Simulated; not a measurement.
# Ni2LaAl3TbAu3, r2SCAN: a self-consistent calculation at fixed positions

Program: an electronic-structure code (development build), plane waves with its own PAW datasets. The cell is a stack of two films. It was generated, and needn't be a real material.

## Input

Lengths are in Å, energies in eV and positions fractional. Keys for the starting density, mixing and convergence are left out.

```yaml
crystal:
  lattice:
    - [4.069854, -0.019816, -0.021713]
    - [0.022795, -4.714934, -0.038486]
    - [-0.051954, 0.080051, 9.697313]
  atoms:
    - { symbol: Ni, position: [0.374944, 0.910027, 0.089361] }
    - { symbol: Ni, position: [0.42093, 0.41375, 0.258394] }
    - { symbol: La, position: [0.374024, 0.937625, 0.427181] }
    - { symbol: Al, position: [0.850463, 0.179681, 0.176339] }
    - { symbol: Al, position: [0.855099, 0.64599, 0.171206] }
    - { symbol: Al, position: [0.825995, 0.398932, 0.425226] }
    - { symbol: Tb, position: [0.265316, 0.365976, 0.66573] }
    - { symbol: Au, position: [0.306322, 0.857923, 0.862732] }
    - { symbol: Au, position: [0.736002, 0.896421, 0.6685] }
    - { symbol: Au, position: [0.738711, 0.380124, 0.839802] }
kpoints:
  mp_grid: { grid: [5, 4, 2], shift: [0.5, 0.0, 0.0] }
magnetization:
  spin_polarized: false
scf:
  occupations: { method: gaussian, width: 0.2417 }
  lower_state_search: standard
hamiltonian:
  pseudopotentials: { kind: paw }
  xc: r2scan
basis:
  ecutwfc: 500
```

## Result

- Free energy: -69018.3028 eV per cell, -6901.8303 eV per atom (its zero depends on the PAW datasets)
- Valence electrons: 132
- Spin: not polarised

Electrons near each atom are the smooth valence density's integral over a sphere (radii in Å: Ni 1.38, La 1.40, Al 1.40, Tb 1.40, Au 1.40). The spheres may overlap, only waves up to 11 Å⁻¹ are summed, and the values aren't ionic charges.

| Atom | Electrons |
|---|---|
| Ni 1 | 17.83 |
| Ni 2 | 18.01 |
| La 3 | 8.42 |
| Al 4 | 2.60 |
| Al 5 | 2.50 |
| Al 6 | 2.33 |
| Tb 7 | 17.06 |
| Au 8 | 18.05 |
| Au 9 | 18.07 |
| Au 10 | 17.98 |

Long-wave Fourier components of the smooth valence density, as its integral over the cell times exp(-iG·r), in electrons:

| h k l | d, Å | Re | Im |
|---|---|---|---|
| 0 0 1 | 9.696 | 8.67 | 23.3 |
| 0 0 2 | 4.848 | -30.3 | -5.45 |
| 0 1 0 | 4.714 | 5.43 | 1.42 |
| 0 1 -1 | 4.267 | 8.46 | 4.77 |
| 0 1 1 | 4.213 | 4.89 | 13.5 |
| 1 0 0 | 4.069 | -35.3 | -18.0 |
| 1 0 -1 | 3.767 | 7.84 | -18.8 |
| 1 0 1 | 3.738 | -21.8 | 6.33 |
| 0 1 -2 | 3.408 | 18.5 | 25.6 |
| 0 1 2 | 3.353 | 24.6 | 3.37 |
| 0 0 3 | 3.232 | -0.09 | 2.93 |
| 1 0 -2 | 3.133 | 13.1 | -5.57 |
| 1 0 2 | 3.101 | 2.96 | -1.86 |
| 1 1 0 | 3.095 | 1.45 | -7.03 |

This state isn't known to be the ground state.
